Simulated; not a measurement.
# Se4Cm2, RPBE: a self-consistent calculation at fixed positions

Program: an electronic-structure code (development build), plane waves with its own PAW datasets. The cell is a known structure type with other elements put in, then strained and with its atoms displaced. It was generated, and needn't be a real material.

## Input

Lengths are in Å, energies in eV and positions fractional. Keys for the starting density, mixing and convergence are left out.

```yaml
crystal:
  lattice:
    - [3.934798, -0.018922, 0.024906]
    - [-0.018922, 4.125598, 0.033312]
    - [0.050814, 0.067965, 8.400099]
  atoms:
    - { symbol: Se, position: [0.996935, 0.986103, 0.996829] }
    - { symbol: Se, position: [0.48402, 0.50171, 0.005649] }
    - { symbol: Se, position: [0.528074, 0.976442, 0.629205] }
    - { symbol: Se, position: [0.997434, 0.505541, 0.36882] }
    - { symbol: Cm, position: [0.491809, 0.994759, 0.267258], spin: 7, spin_axis: [0.45039, 0.00506, 0.89282] }
    - { symbol: Cm, position: [0.010955, 0.508453, 0.737185], spin: 7, spin_axis: [0.44399, -0.00943, -0.89598] }
kpoints:
  mp_grid: { grid: [5, 4, 2], shift: [0.5, 0.0, 0.5] }
magnetization:
  noncollinear: true
  spin_orbit: false
scf:
  occupations: { method: fermi_dirac, width: 0.0738 }
hamiltonian:
  pseudopotentials: { kind: paw }
  xc: rpbe
basis:
  ecutwfc: 420
```

## Result

- Free energy: -54340.1298 eV per cell, -9056.6883 eV per atom (its zero depends on the PAW datasets)
- Energy extrapolated to zero smearing: -54340.1231 eV per cell
- Valence electrons: 100
- k-points at the start of the run: 20
- Spin: spinor wavefunctions
- Total spin moment of the cell: about (0.0, 0.0, 0.0) μB

Electrons near each atom are the smooth valence density's integral over a sphere (radii in Å: Se 1.40, Cm 1.40). The spheres may overlap, only waves up to 11 Å⁻¹ are summed, and the values aren't ionic charges. The spin moments are the program's own, under a smooth weight round each atom that overlaps its neighbours', so an atom can show some of a neighbour's spin and they needn't add up to the total.

| Atom | Electrons | Spin moment (x, y, z), μB |
|---|---|---|
| Se 1 | 15.04 | 0.00, 0.00, 0.00 |
| Se 2 | 15.04 | 0.00, 0.00, 0.00 |
| Se 3 | 15.14 | 0.00, 0.00, -0.01 |
| Se 4 | 15.13 | 0.00, 0.00, 0.01 |
| Cm 5 | 15.36 | 0.01, 0.05, 6.08 |
| Cm 6 | 15.37 | -0.04, -0.05, -6.08 |

Long-wave Fourier components of the smooth valence density, as its integral over the cell times exp(-iG·r), in electrons:

| h k l | d, Å | Re | Im |
|---|---|---|---|
| 0 0 1 | 8.399 | 6.38 | -0.32 |
| 0 0 2 | 4.199 | -0.61 | 0.27 |
| 0 1 0 | 4.125 | -0.17 | 4.69 |
| 1 0 0 | 3.934 | 0.24 | -0.04 |
| 0 1 1 | 3.727 | -1.65 | -4.81 |
| 0 1 -1 | 3.679 | 0.88 | 3.78 |
| 1 0 1 | 3.580 | -0.90 | 2.93 |
| 1 0 -1 | 3.546 | 1.61 | -7.73 |
| 0 1 2 | 2.967 | 1.56 | -16.8 |
| 0 1 -2 | 2.919 | -0.86 | 16.8 |
| 1 0 2 | 2.889 | 1.34 | 19.0 |
| 1 -1 0 | 2.861 | -17.8 | 3.27 |
| 1 0 -2 | 2.853 | -1.90 | -18.6 |
| 1 1 0 | 2.834 | -18.1 | 2.89 |

This state isn't known to be the ground state. An open f shell has many self-consistent states, and a run often ends in a higher one.
